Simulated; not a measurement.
# Gd3Se7Cd3, r2SCAN: a self-consistent calculation at fixed positions

Program: an electronic-structure code (development build), plane waves with its own PAW datasets. The system is an isolated atom, molecule or cluster in a periodic box.

## Input

Lengths are in Å, energies in eV and positions fractional. Keys for the starting density, mixing and convergence are left out.

```yaml
crystal:
  lattice:
    - [17.509609, 0.0, 0.0]
    - [0.0, 13.12408, 0.0]
    - [0.0, 0.0, 15.114372]
  atoms:
    - { symbol: Gd, position: [0.456207736, 0.494509592, 0.500756635] }
    - { symbol: Se, position: [0.542113824, 0.648950752, 0.404081267] }
    - { symbol: Se, position: [0.555567812, 0.532008825, 0.645506293] }
    - { symbol: Se, position: [0.557696994, 0.346821065, 0.452422096] }
    - { symbol: Se, position: [0.355080973, 0.657744964, 0.549128368] }
    - { symbol: Se, position: [0.355002314, 0.464060824, 0.357333089] }
    - { symbol: Se, position: [0.371404172, 0.342255036, 0.590554118] }
    - { symbol: Gd, position: [0.256532412, 0.621024264, 0.406729276] }
    - { symbol: Cd, position: [0.634558285, 0.495604672, 0.389248367] }
    - { symbol: Gd, position: [0.659447971, 0.376348941, 0.598204255] }
    - { symbol: Cd, position: [0.485905802, 0.384709746, 0.702813821] }
    - { symbol: Se, position: [0.743467588, 0.528219096, 0.49943031] }
    - { symbol: Cd, position: [0.431544858, 0.61337343, 0.297186179] }
kpoints:
  mp_grid: { grid: [1, 1, 1], shift: [0.0, 0.0, 0.0] }
magnetization:
  spin_polarized: false
scf:
  occupations: { method: fermi_dirac }
hamiltonian:
  pseudopotentials: { kind: paw }
  xc: r2scan
basis:
  ecutwfc: 500
```

## Result

- Free energy: -91172.3396 eV per cell, -7013.2569 eV per atom (its zero depends on the PAW datasets)
- Energy extrapolated to zero smearing: -91172.1005 eV per cell
- Valence electrons: 226
- k-points at the start of the run: 1
- Spin: not polarised

Electrons near each atom are the smooth valence density's integral over a sphere (radii in Å: Gd 1.40, Se 1.40, Cd 1.40). The spheres may overlap, only waves up to 11 Å⁻¹ are summed, and the values aren't ionic charges.

| Atom | Electrons |
|---|---|
| Gd 1 | 15.81 |
| Se 2 | 15.00 |
| Se 3 | 15.09 |
| Se 4 | 15.11 |
| Se 5 | 14.95 |
| Se 6 | 15.07 |
| Se 7 | 14.88 |
| Gd 8 | 15.83 |
| Cd 9 | 18.76 |
| Gd 10 | 15.80 |
| Cd 11 | 18.70 |
| Se 12 | 14.94 |
| Cd 13 | 18.70 |

Long-wave Fourier components of the smooth valence density, as its integral over the cell times exp(-iG·r), in electrons:

| h k l | d, Å | Re | Im |
|---|---|---|---|
| 1 0 0 | 17.510 | -154 | -8.20 |
| 0 0 1 | 15.114 | -165 | -12.0 |
| 0 1 0 | 13.124 | -172 | 0.68 |
| 1 0 1 | 11.441 | 91.6 | 1.88 |
| 1 0 -1 | 11.441 | 120 | -1.47 |
| 1 1 0 | 10.502 | 137 | 6.13 |
| 1 -1 0 | 10.502 | 95.0 | -9.53 |
| 0 1 1 | 9.910 | 162 | 11.4 |
| 0 1 -1 | 9.910 | 87.4 | -13.4 |
| 2 0 0 | 8.755 | 32.2 | 10.5 |
| 1 1 1 | 8.624 | -110 | -8.78 |
| 1 1 -1 | 8.624 | -80.9 | 9.39 |
| 1 -1 1 | 8.624 | -20.7 | 18.3 |
| 1 -1 -1 | 8.624 | -103 | 8.73 |

This state isn't known to be the ground state.
